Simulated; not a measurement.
# Ba2P4Zn3, r2SCAN: a self-consistent calculation at fixed positions

Program: an electronic-structure code (development build), plane waves with its own PAW datasets. The cell is a crystal's, with a point defect. It was generated, and needn't be a real material.

## Input

Lengths are in Å, energies in eV and positions fractional. Keys for the starting density, mixing and convergence are left out.

```yaml
crystal:
  lattice:
    - [-1.989901, 1.989567, 6.477601]
    - [3.957417, -0.002198, -0.006133]
    - [-0.004397, 7.861505, 0.028063]
  atoms:
    - { symbol: Ba, position: [0.959772, 0.952882, 0.009384] }
    - { symbol: Ba, position: [0.976032, 0.990671, 0.472605] }
    - { symbol: P, position: [0.715294, 0.304026, 0.326728] }
    - { symbol: P, position: [0.765656, 0.360977, 0.814458] }
    - { symbol: P, position: [0.222939, 0.59808, 0.17455] }
    - { symbol: P, position: [0.298255, 0.669036, 0.657429] }
    - { symbol: Zn, position: [0.513822, 0.203345, 0.594582] }
    - { symbol: Zn, position: [0.504105, 0.269823, 0.127986] }
    - { symbol: Zn, position: [0.471573, 0.798521, 0.380224] }
kpoints:
  mp_grid: { grid: [3, 5, 3], shift: [0.5, 0.0, 0.0] }
magnetization:
  spin_polarized: false
scf:
  occupations: { method: fermi_dirac }
  lower_state_search: "off"
hamiltonian:
  pseudopotentials: { kind: paw }
  xc: r2scan
total_charge: 1
basis:
  ecutwfc: 500
```

## Result

- Free energy: -24953.8630 eV per cell, -2772.6514 eV per atom (its zero depends on the PAW datasets)
- Energy extrapolated to zero smearing: -24953.7748 eV per cell
- Valence electrons: 75
- k-points at the start of the run: 23
- Spin: not polarised

Electrons near each atom are the smooth valence density's integral over a sphere (radii in Å: Ba 1.40, P 1.39, Zn 1.40). The spheres may overlap, only waves up to 11 Å⁻¹ are summed, and the values aren't ionic charges.

| Atom | Electrons |
|---|---|
| Ba 1 | 7.38 |
| Ba 2 | 7.39 |
| P 3 | 4.87 |
| P 4 | 4.20 |
| P 5 | 4.27 |
| P 6 | 4.56 |
| Zn 7 | 11.68 |
| Zn 8 | 11.17 |
| Zn 9 | 11.75 |

Long-wave Fourier components of the smooth valence density, as its integral over the cell times exp(-iG·r), in electrons:

| h k l | d, Å | Re | Im |
|---|---|---|---|
| 0 0 1 | 7.507 | -10.2 | -11.3 |
| 1 0 0 | 6.467 | -18.7 | 2.46 |
| 1 0 1 | 5.830 | 8.62 | 8.38 |
| 1 0 -1 | 4.308 | 11.2 | -5.19 |
| 1 -1 0 | 3.788 | -5.51 | -8.55 |
| 0 1 0 | 3.781 | 7.80 | -8.31 |
| 1 0 2 | 3.768 | -0.43 | 11.2 |
| 0 0 2 | 3.753 | 7.10 | -8.01 |
| 1 -1 1 | 3.507 | 10.8 | -6.30 |
| 0 1 1 | 3.501 | -2.13 | -4.99 |
| 2 0 1 | 3.354 | -7.39 | -8.82 |
| 1 -1 -1 | 3.269 | 3.02 | -5.23 |
| 0 1 -1 | 3.265 | -8.69 | -3.99 |
| 2 0 0 | 3.234 | 25.0 | 4.18 |

This state isn't known to be the ground state.
